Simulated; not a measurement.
# Mg4Tl4, PBE: a self-consistent calculation at fixed positions

Program: an electronic-structure code (development build), plane waves with its own PAW datasets. The cell is a slab in vacuum. It was generated, and needn't be a real material.

## Input

Lengths are in Å, energies in eV and positions fractional. Keys for the starting density, mixing and convergence are left out.

```yaml
crystal:
  lattice:
    - [3.562357, 0.0, 0.0]
    - [0.321506, 3.782317, 0.0]
    - [0.0, 0.0, 23.823794]
  atoms:
    - { symbol: Mg, position: [0.064784, 0.973448, 0.116298] }
    - { symbol: Mg, position: [0.04287, 0.994584, 0.27318] }
    - { symbol: Mg, position: [0.993807, 0.966851, 0.424135] }
    - { symbol: Mg, position: [0.040415, 0.943269, 0.589019] }
    - { symbol: Tl, position: [0.490815, 0.512634, 0.042727] }
    - { symbol: Tl, position: [0.503392, 0.494206, 0.18617] }
    - { symbol: Tl, position: [0.524289, 0.47481, 0.347741] }
    - { symbol: Tl, position: [0.498577, 0.462883, 0.504697] }
kpoints:
  mp_grid: { grid: [5, 5, 1], shift: [0.0, 0.0, 0.0] }
magnetization:
  spin_polarized: false
scf:
  occupations: { method: fermi_dirac }
  lower_state_search: "off"
hamiltonian:
  pseudopotentials: { kind: paw }
  xc: pbe
basis:
  ecutwfc: 420
```

## Result

- Free energy: -53470.9942 eV per cell, -6683.8743 eV per atom (its zero depends on the PAW datasets)
- Energy extrapolated to zero smearing: -53470.9259 eV per cell
- Valence electrons: 92
- k-points at the start of the run: 13
- Spin: not polarised

Electrons near each atom are the smooth valence density's integral over a sphere (radii in Å: Mg 1.40, Tl 1.40). The spheres may overlap, only waves up to 11 Å⁻¹ are summed, and the values aren't ionic charges.

| Atom | Electrons |
|---|---|
| Mg 1 | 8.89 |
| Mg 2 | 8.77 |
| Mg 3 | 8.79 |
| Mg 4 | 8.69 |
| Tl 5 | 11.26 |
| Tl 6 | 11.34 |
| Tl 7 | 11.35 |
| Tl 8 | 11.30 |

Long-wave Fourier components of the smooth valence density, as its integral over the cell times exp(-iG·r), in electrons:

| h k l | d, Å | Re | Im |
|---|---|---|---|
| 0 0 1 | 23.824 | -14.1 | -41.1 |
| 0 0 2 | 11.912 | 11.9 | -11.9 |
| 0 0 3 | 7.941 | -5.02 | -5.44 |
| 0 0 4 | 5.956 | -2.42 | -12.3 |
| 0 0 5 | 4.765 | 1.81 | 0.85 |
| 0 0 6 | 3.971 | -0.42 | -3.62 |
| 0 1 0 | 3.782 | -3.61 | 2.88 |
| 0 1 1 | 3.736 | -7.27 | 4.73 |
| 0 1 -1 | 3.736 | -5.87 | -3.76 |
| 0 1 2 | 3.605 | -2.07 | -1.39 |
| 0 1 -2 | 3.605 | -9.10 | 3.93 |
| 1 0 0 | 3.550 | -3.37 | -5.74 |
| 1 0 1 | 3.511 | -8.71 | 2.76 |
| 1 0 -1 | 3.511 | -5.06 | -6.00 |

This state isn't known to be the ground state.
